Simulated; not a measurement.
# Na2V2Fe4, r2SCAN: a self-consistent calculation at fixed positions

Program: an electronic-structure code (development build), plane waves with its own PAW datasets. The cell is disordered. It was generated, and needn't be a real material.

## Input

Lengths are in Å, energies in eV and positions fractional. Keys for the starting density, mixing and convergence are left out.

```yaml
crystal:
  lattice:
    - [4.457315, -0.030824, 0.297115]
    - [0.097768, 5.059559, 0.19757]
    - [0.500136, 0.501222, 4.922204]
  atoms:
    - { symbol: Na, position: [0.172445, 0.627661, 0.822323] }
    - { symbol: Na, position: [0.107647, 0.202889, 0.584488] }
    - { symbol: V, position: [0.504907, 0.882541, 0.39438] }
    - { symbol: V, position: [0.678135, 0.888602, 0.846892] }
    - { symbol: Fe, position: [0.795376, 0.27115, 0.188348] }
    - { symbol: Fe, position: [0.964626, 0.649602, 0.306266] }
    - { symbol: Fe, position: [0.195871, 0.020383, 0.054042] }
    - { symbol: Fe, position: [0.602138, 0.38625, 0.613077] }
kpoints:
  mp_grid: { grid: [4, 4, 4], shift: [0.5, 0.0, 0.5] }
magnetization:
  spin_polarized: false
scf:
  occupations: { method: fermi_dirac, width: 0.0422 }
  lower_state_search: "off"
hamiltonian:
  pseudopotentials: { kind: paw }
  xc: r2scan
basis:
  ecutwfc: 500
```

## Result

- Free energy: -26742.7691 eV per cell, -3342.8461 eV per atom (its zero depends on the PAW datasets)
- Energy extrapolated to zero smearing: -26742.7327 eV per cell
- Valence electrons: 108
- k-points at the start of the run: 32
- Spin: not polarised

Electrons near each atom are the smooth valence density's integral over a sphere (radii in Å: Na 1.40, V 1.40, Fe 1.40). The spheres may overlap, only waves up to 11 Å⁻¹ are summed, and the values aren't ionic charges.

| Atom | Electrons |
|---|---|
| Na 1 | 8.98 |
| Na 2 | 8.98 |
| V 3 | 12.40 |
| V 4 | 12.18 |
| Fe 5 | 15.95 |
| Fe 6 | 16.03 |
| Fe 7 | 16.09 |
| Fe 8 | 15.81 |

Long-wave Fourier components of the smooth valence density, as its integral over the cell times exp(-iG·r), in electrons:

| h k l | d, Å | Re | Im |
|---|---|---|---|
| 0 1 0 | 5.013 | 6.36 | -1.16 |
| 0 0 1 | 4.856 | -2.62 | -8.41 |
| 1 0 0 | 4.406 | 5.27 | 9.53 |
| 0 1 1 | 3.763 | 16.6 | -0.52 |
| 1 0 1 | 3.569 | 16.5 | -22.2 |
| 1 -1 0 | 3.324 | -14.0 | -11.2 |
| 1 1 0 | 3.295 | 1.19 | -9.91 |
| 0 1 -1 | 3.266 | 14.3 | 6.68 |
| 1 1 1 | 3.050 | -5.94 | 2.05 |
| 1 0 -1 | 3.024 | 3.41 | 6.06 |
| 1 -1 1 | 2.783 | -12.0 | 16.7 |
| 1 -1 -1 | 2.704 | 8.71 | -15.0 |
| 0 2 0 | 2.507 | -4.94 | 5.20 |
| 1 1 -1 | 2.488 | 12.7 | -4.04 |

This state isn't known to be the ground state.
